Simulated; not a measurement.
# OsF6Cs2Na, a composed functional: a self-consistent calculation at fixed positions

Program: an electronic-structure code (development build), plane waves with its own PAW datasets. The cell is a known structure type with other elements put in, then strained and with its atoms displaced. It was generated, and needn't be a real material.

## Input

Lengths are in Å, energies in eV and positions fractional. Keys for the starting density, mixing and convergence are left out.

```yaml
crystal:
  lattice:
    - [0.008716, 4.231505, 4.145422]
    - [4.207424, -0.003165, 4.157302]
    - [4.205617, 4.241578, -0.001358]
  atoms:
    - { symbol: Os, position: [0.987464, 0.011728, 0.995994] }
    - { symbol: F, position: [0.753827, 0.227642, 0.234671] }
    - { symbol: F, position: [0.212888, 0.77515, 0.2317] }
    - { symbol: F, position: [0.242986, 0.7634, 0.78174] }
    - { symbol: F, position: [0.768267, 0.224807, 0.779239] }
    - { symbol: F, position: [0.240194, 0.219101, 0.769507] }
    - { symbol: F, position: [0.774021, 0.775784, 0.238438] }
    - { symbol: Cs, position: [0.249606, 0.242639, 0.2394] }
    - { symbol: Cs, position: [0.749437, 0.744748, 0.749613] }
    - { symbol: Na, position: [0.506685, 0.491161, 0.497753] }
kpoints:
  mp_grid: { grid: [2, 2, 2], shift: [0, 0, 0] }
magnetization:
  spin_polarized: false
scf:
  occupations: { method: fermi_dirac }
hamiltonian:
  pseudopotentials: { kind: paw }
  xc: { exchange: pbesol, correlation: pbesol, exx: { coeff: 0.317 } }
basis:
  ecutwfc: 420
```

## Result

The hybrid ran on the mesh above. Its free energy and density were then corrected to a 4×4×4 mesh, by adding the change that a PBEsol run showed between the two meshes.

- Free energy: -28843.3462 eV per cell, -2884.3346 eV per atom (its zero depends on the PAW datasets)
- Valence electrons: 85
- k-points at the start of the run: 8
- Spin: not polarised

Electrons near each atom are the smooth valence density's integral over a sphere (radii in Å: Os 1.40, F 0.96, Cs 1.40, Na 1.40). The spheres may overlap, only waves up to 11 Å⁻¹ are summed, and the values aren't ionic charges.

| Atom | Electrons |
|---|---|
| Os 1 | 16.03 |
| F 2 | 6.84 |
| F 3 | 6.81 |
| F 4 | 6.82 |
| F 5 | 6.86 |
| F 6 | 6.82 |
| F 7 | 6.85 |
| Cs 8 | 6.74 |
| Cs 9 | 6.74 |
| Na 10 | 8.41 |

Long-wave Fourier components of the smooth valence density, as its integral over the cell times exp(-iG·r), in electrons:

| h k l | d, Å | Re | Im |
|---|---|---|---|
| 0 1 0 | 4.853 | 10.6 | -1.24 |
| 0 0 1 | 4.850 | 10.2 | 0.02 |
| 1 1 1 | 4.848 | 11.7 | -0.02 |
| 1 0 0 | 4.834 | 8.73 | 1.33 |
| 1 0 1 | 4.238 | 22.2 | -1.05 |
| 0 1 1 | 4.202 | 21.8 | -1.03 |
| 1 1 0 | 4.152 | 22.1 | 1.30 |
| 1 1 2 | 2.986 | 11.6 | 1.34 |
| 1 -1 0 | 2.982 | 11.0 | -0.59 |
| 0 1 -1 | 2.971 | 11.4 | -0.51 |
| 2 1 1 | 2.961 | 11.4 | 1.47 |
| 1 2 1 | 2.957 | 11.5 | 1.35 |
| 1 0 -1 | 2.950 | 10.7 | 0.49 |
| 1 0 2 | 2.552 | -0.02 | 0.79 |

This state isn't known to be the ground state.
